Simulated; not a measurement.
# Ga2P, PBE0: a self-consistent calculation at fixed positions

Program: an electronic-structure code (development build), plane waves with its own PAW datasets. The cell is a known structure type with other elements put in, at an estimated volume. It was generated, and needn't be a real material.

## Input

Lengths are in Å, energies in eV and positions fractional. Keys for the starting density, mixing and convergence are left out.

```yaml
crystal:
  lattice:
    - [2.900832, 0.0, 0.0]
    - [0.0, 2.900832, 0.0]
    - [0.0, 0.0, 5.985143]
  atoms:
    - { symbol: Ga, position: [0.5, 0.5, 0.295] }
    - { symbol: Ga, position: [0.5, 0.5, 0.705] }
    - { symbol: P, position: [0.0, 0.0, 0.0] }
kpoints:
  mp_grid: { grid: [4, 4, 2], shift: [0, 0, 0] }
magnetization:
  spin_polarized: false
scf:
  occupations: { method: fermi_dirac }
hamiltonian:
  pseudopotentials: { kind: paw }
  xc: pbe0
basis:
  ecutwfc: 420
```

## Result

The hybrid ran on the mesh above. Its free energy and density were then corrected to a 6×6×3 mesh, by adding the change that a PBE run showed between the two meshes.

- Free energy: -8322.0671 eV per cell, -2774.0224 eV per atom (its zero depends on the PAW datasets)
- Valence electrons: 31
- k-points at the start of the run: 12
- Spin: not polarised

Electrons near each atom are the smooth valence density's integral over a sphere (radii in Å: Ga 1.40, P 1.39). The spheres may overlap, only waves up to 11 Å⁻¹ are summed, and the values aren't ionic charges.

| Atom | Electrons |
|---|---|
| Ga 1 | 11.97 |
| Ga 2 | 11.97 |
| P 3 | 4.45 |

Long-wave Fourier components of the smooth valence density, as its integral over the cell times exp(-iG·r), in electrons:

| h k l | d, Å | Re | Im |
|---|---|---|---|
| 0 0 1 | 5.985 | -2.64 | 0.00 |
| 0 0 2 | 2.993 | -13.5 | 0.00 |
| 0 1 0 | 2.901 | -16.2 | 0.00 |
| 1 0 0 | 2.901 | -16.2 | 0.00 |
| 0 1 1 | 2.610 | 5.87 | 0.00 |
| 0 1 -1 | 2.610 | 5.87 | 0.00 |
| 1 0 1 | 2.610 | 5.87 | 0.00 |
| 1 0 -1 | 2.610 | 5.87 | 0.00 |
| 0 1 2 | 2.083 | 12.4 | 0.00 |
| 0 1 -2 | 2.083 | 12.4 | 0.00 |
| 1 0 2 | 2.083 | 12.4 | 0.00 |
| 1 0 -2 | 2.083 | 12.4 | 0.00 |
| 1 1 0 | 2.051 | 14.6 | 0.00 |
| 1 -1 0 | 2.051 | 14.6 | 0.00 |

This state isn't known to be the ground state.
